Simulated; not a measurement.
# NbO3K, a composed functional: a self-consistent calculation at fixed positions

Program: an electronic-structure code (development build), plane waves with its own PAW datasets. The cell is strained, with displaced atoms. It was generated, and needn't be a real material.

## Input

Lengths are in Å, energies in eV and positions fractional. Keys for the starting density, mixing and convergence are left out.

```yaml
crystal:
  lattice:
    - [4.00784, -0.00115, -0.127667]
    - [-0.00115, 3.962354, -0.011344]
    - [-0.129808, -0.011534, 4.047383]
  atoms:
    - { symbol: Nb, position: [0.486763, 0.511728, 0.494245], spin: 1.0 }
    - { symbol: O, position: [0.507993, 0.504975, 0.057392], spin: 0.0 }
    - { symbol: K, position: [0.000939, 0.002537, 0.005562], spin: 0.0 }
    - { symbol: O, position: [0.488104, 0.004443, 0.523018], spin: 0.0 }
    - { symbol: O, position: [0.992298, 0.540215, 0.55037], spin: 0.0 }
kpoints:
  mp_grid: { grid: [3, 3, 3], shift: [0, 0, 0] }
magnetization:
  spin_polarized: true
scf:
  occupations: { method: methfessel_paxton, width: 0.0118 }
hamiltonian:
  pseudopotentials: { kind: paw }
  xc:
    exchange: hjs_pbesol
    correlation: pbesol
    exx: { coeff: 0.153, omega: 0.255 }
basis:
  ecutwfc: 420
```

## Result

The hybrid ran on the mesh above. Its free energy and density were then corrected to a 5×5×5 mesh, by adding the change that a PBEsol run showed between the two meshes.

- Free energy: -7717.6596 eV per cell, -1543.5319 eV per atom (its zero depends on the PAW datasets)
- Valence electrons: 40
- k-points at the start of the run: 14
- Spin: collinear, with every site's spin moment under 0.01 μB

Electrons near each atom are the smooth valence density's integral over a sphere (radii in Å: Nb 1.40, O 0.95, K 1.40). The spheres may overlap, only waves up to 11 Å⁻¹ are summed, and the values aren't ionic charges.

| Atom | Electrons |
|---|---|
| Nb 1 | 12.17 |
| O 2 | 5.81 |
| K 3 | 7.93 |
| O 4 | 5.78 |
| O 5 | 5.74 |

Long-wave Fourier components of the smooth valence density, as the integral over the cell of the density times exp(-iG·r), in electrons:

| h k l | d, Å | Re | Im |
|---|---|---|---|
| 0 0 1 | 4.041 | -7.47 | -0.03 |
| 1 0 0 | 4.002 | -7.28 | -0.62 |
| 0 1 0 | 3.962 | -7.10 | 1.84 |
| 1 0 -1 | 2.939 | 7.31 | -1.60 |
| 0 1 -1 | 2.837 | 6.85 | -2.28 |
| 0 1 1 | 2.821 | 6.28 | -0.37 |
| 1 -1 0 | 2.817 | 6.67 | -0.80 |
| 1 1 0 | 2.814 | 6.60 | 0.28 |
| 1 0 1 | 2.757 | 6.85 | 3.12 |
| 1 1 -1 | 2.365 | 9.86 | 2.38 |
| 1 -1 -1 | 2.357 | 9.08 | 3.92 |
| 1 -1 1 | 2.268 | 9.47 | -2.55 |
| 1 1 1 | 2.258 | 8.77 | -4.07 |
| 0 0 2 | 2.021 | 14.5 | -4.73 |

This state isn't known to be the ground state.
